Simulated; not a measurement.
# Sn2PrNi2, PBE: a self-consistent calculation at fixed positions

Program: an electronic-structure code (development build), plane waves with its own PAW datasets. The cell matches entry 1539406 of the Crystallography Open Database, at 0.984 times its volume per atom.

## Input

Lengths are in Å, energies in eV and positions fractional. Keys for the starting density, mixing and convergence are left out.

```yaml
crystal:
  lattice:
    - [-2.20274949, 2.20274949, 5.03812426]
    - [2.20274949, -2.20274949, 5.03812426]
    - [2.20274949, 2.20274949, -5.03812426]
  atoms:
    - { symbol: Sn, position: [0.375, 0.375, 0.0] }
    - { symbol: Sn, position: [0.625, 0.625, 0.0] }
    - { symbol: Pr, position: [0.0, 0.0, 0.0] }
    - { symbol: Ni, position: [0.75, 0.25, 0.5] }
    - { symbol: Ni, position: [0.25, 0.75, 0.5] }
kpoints:
  mp_grid: { grid: [5, 5, 6], shift: [0.0, 0.0, 0.5] }
magnetization:
  spin_polarized: true
scf:
  occupations: { method: fermi_dirac }
hamiltonian:
  pseudopotentials: { kind: paw }
  xc: pbe
basis:
  ecutwfc: 420
```

## Result

- Free energy: -30664.3259 eV per cell, -6132.8652 eV per atom (its zero depends on the PAW datasets)
- Energy extrapolated to zero smearing: -30664.1948 eV per cell
- Valence electrons: 77
- k-points at the start of the run: 75 (the crystal's symmetry wasn't imposed)
- Spin: collinear
- Total spin moment of the cell: about 2.1 μB

Electrons near each atom are the smooth valence density's integral over a sphere (radii in Å: Sn 1.40, Pr 1.40, Ni 1.38). The spheres may overlap, only waves up to 11 Å⁻¹ are summed, and the values aren't ionic charges. The spin moments are the program's own, from other spheres that don't overlap.

| Atom | Electrons | Spin moment, μB |
|---|---|---|
| Sn 1 | 12.63 | -0.01 |
| Sn 2 | 12.63 | -0.01 |
| Pr 3 | 10.39 | 2.12 |
| Ni 4 | 17.73 | -0.03 |
| Ni 5 | 17.73 | -0.03 |

Long-wave Fourier components of the smooth valence density, as its integral over the cell times exp(-iG·r), in electrons:

| h k l | d, Å | Re | Im |
|---|---|---|---|
| 1 1 -1 | 5.038 | -23.1 | 0.00 |
| 0 1 0 | 4.037 | -6.44 | 0.00 |
| 0 1 -1 | 4.037 | -6.43 | 0.00 |
| 1 0 0 | 4.037 | -6.44 | 0.00 |
| 1 0 -1 | 4.037 | -6.44 | 0.00 |
| 0 0 1 | 3.115 | -5.09 | 0.00 |
| 1 -1 0 | 3.115 | -5.09 | 0.00 |
| 1 2 -2 | 2.671 | 15.0 | 0.00 |
| 1 2 -1 | 2.671 | 15.0 | 0.00 |
| 2 1 -2 | 2.671 | 15.0 | 0.00 |
| 2 1 -1 | 2.671 | 15.0 | 0.00 |
| 0 2 -1 | 2.650 | 30.1 | 0.00 |
| 1 1 0 | 2.650 | 30.1 | 0.00 |
| 1 1 -2 | 2.650 | 30.1 | 0.00 |

This state isn't known to be the ground state. An open f shell has many self-consistent states, and a run often ends in a higher one.
